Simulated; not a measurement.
# Pr2K2Te4, PBE: a self-consistent calculation at fixed positions

Program: an electronic-structure code (development build), plane waves with its own PAW datasets. The cell is strained, with displaced atoms. It was generated, and needn't be a real material.

## Input

Lengths are in Å, energies in eV and positions fractional. Keys for the starting density, mixing and convergence are left out.

```yaml
crystal:
  lattice:
    - [6.859632, 3.872771, 0.019915]
    - [-2.367906, 4.013694, -0.024031]
    - [0.079551, -2.678951, 8.208299]
  atoms:
    - { symbol: Pr, position: [0.024881, 0.993163, 0.975847] }
    - { symbol: Pr, position: [0.510011, 0.538425, 0.003041] }
    - { symbol: K, position: [0.268077, 0.754812, 0.512487] }
    - { symbol: K, position: [0.744427, 0.230308, 0.459269] }
    - { symbol: Te, position: [0.090922, 0.342181, 0.789448] }
    - { symbol: Te, position: [0.630979, 0.967908, 0.806378] }
    - { symbol: Te, position: [0.36537, 0.1094, 0.212174] }
    - { symbol: Te, position: [0.85314, 0.574159, 0.222404] }
kpoints:
  mp_grid: { grid: [3, 4, 3], shift: [0.5, 0.5, 0.5] }
magnetization:
  spin_polarized: false
scf:
  occupations: { method: fermi_dirac }
  lower_state_search: "off"
hamiltonian:
  pseudopotentials: { kind: paw }
  xc: pbe
basis:
  ecutwfc: 420
```

## Result

- Free energy: -44873.2380 eV per cell, -5609.1548 eV per atom (its zero depends on the PAW datasets)
- Energy extrapolated to zero smearing: -44872.7065 eV per cell
- Valence electrons: 108
- k-points at the start of the run: 18
- Spin: not polarised

Electrons near each atom are the smooth valence density's integral over a sphere (radii in Å: Pr 1.40, K 1.40, Te 1.40). The spheres may overlap, only waves up to 11 Å⁻¹ are summed, and the values aren't ionic charges.

| Atom | Electrons |
|---|---|
| Pr 1 | 10.47 |
| Pr 2 | 10.39 |
| K 3 | 7.82 |
| K 4 | 7.86 |
| Te 5 | 14.31 |
| Te 6 | 14.22 |
| Te 7 | 14.22 |
| Te 8 | 14.19 |

Long-wave Fourier components of the smooth valence density, as its integral over the cell times exp(-iG·r), in electrons:

| h k l | d, Å | Re | Im |
|---|---|---|---|
| 0 0 1 | 8.199 | 21.5 | -0.73 |
| 1 0 0 | 7.783 | 0.21 | 2.62 |
| 1 0 -1 | 6.134 | -1.53 | -4.47 |
| 1 0 1 | 5.256 | 0.94 | 4.97 |
| 0 1 -1 | 4.494 | -1.33 | -8.19 |
| 0 1 0 | 4.470 | 5.16 | -7.78 |
| 0 0 2 | 4.100 | -14.0 | 8.08 |
| 1 -1 0 | 3.983 | -5.97 | -0.61 |
| 1 1 -1 | 3.930 | 0.52 | -5.58 |
| 2 0 0 | 3.891 | 1.95 | -1.83 |
| 1 0 -2 | 3.881 | 3.33 | -6.42 |
| 1 -1 1 | 3.854 | -18.0 | -0.77 |
| 1 1 0 | 3.777 | -14.5 | -7.78 |
| 2 0 -1 | 3.745 | -16.3 | -16.0 |

This state isn't known to be the ground state.
